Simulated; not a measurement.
# Mn2AlC2, BLYP: a self-consistent calculation at fixed positions

Program: an electronic-structure code (development build), plane waves with its own PAW datasets. The cell is a known structure type with other elements put in, at an estimated volume. It was generated, and needn't be a real material.

## Input

Lengths are in Å, energies in eV and positions fractional. Keys for the starting density, mixing and convergence are left out.

```yaml
crystal:
  lattice:
    - [2.949579, 0.0, 0.0]
    - [1.474789, -5.578677, 0.0]
    - [0.0, 0.0, -2.924511]
  atoms:
    - { symbol: Mn, position: [0.14491, 0.71018, 0.0] }
    - { symbol: Mn, position: [0.85509, 0.28982, 0.0] }
    - { symbol: Al, position: [0.5, 0.0, 0.5] }
    - { symbol: C, position: [0.2937, 0.4126, 0.5] }
    - { symbol: C, position: [0.7063, 0.5874, 0.5] }
kpoints:
  mp_grid: { grid: [6, 3, 6], shift: [0.0, 0.5, 0.5] }
magnetization:
  spin_polarized: false
scf:
  occupations: { method: fermi_dirac }
  lower_state_search: "off"
hamiltonian:
  pseudopotentials: { kind: paw }
  xc: blyp
basis:
  ecutwfc: 420
```

## Result

- Free energy: -8852.5077 eV per cell, -1770.5015 eV per atom (its zero depends on the PAW datasets)
- Energy extrapolated to zero smearing: -8852.4041 eV per cell
- Valence electrons: 41
- k-points at the start of the run: 30
- Spin: not polarised

Electrons near each atom are the smooth valence density's integral over a sphere (radii in Å: Mn 1.40, Al 1.40, C 1.06). The spheres may overlap, only waves up to 11 Å⁻¹ are summed, and the values aren't ionic charges.

| Atom | Electrons |
|---|---|
| Mn 1 | 15.12 |
| Mn 2 | 15.12 |
| Al 3 | 2.47 |
| C 4 | 3.94 |
| C 5 | 3.94 |

Long-wave Fourier components of the smooth valence density, as its integral over the cell times exp(-iG·r), in electrons:

| h k l | d, Å | Re | Im |
|---|---|---|---|
| 0 1 0 | 5.579 | -10.4 | 0.00 |
| 0 0 1 | 2.925 | 15.8 | 0.00 |
| 1 0 0 | 2.852 | 10.9 | 0.00 |
| 1 1 0 | 2.852 | 10.9 | 0.00 |
| 0 2 0 | 2.789 | -15.3 | 0.00 |
| 0 1 1 | 2.590 | -1.63 | 0.00 |
| 0 1 -1 | 2.590 | -1.63 | 0.00 |
| 1 2 0 | 2.311 | -13.4 | 0.00 |
| 1 -1 0 | 2.311 | -13.4 | 0.00 |
| 1 0 1 | 2.042 | 10.0 | 0.00 |
| 1 0 -1 | 2.042 | 10.0 | 0.00 |
| 1 1 1 | 2.042 | 10.0 | 0.00 |
| 1 1 -1 | 2.042 | 10.0 | 0.00 |
| 0 2 1 | 2.018 | -14.2 | 0.00 |

This state isn't known to be the ground state.
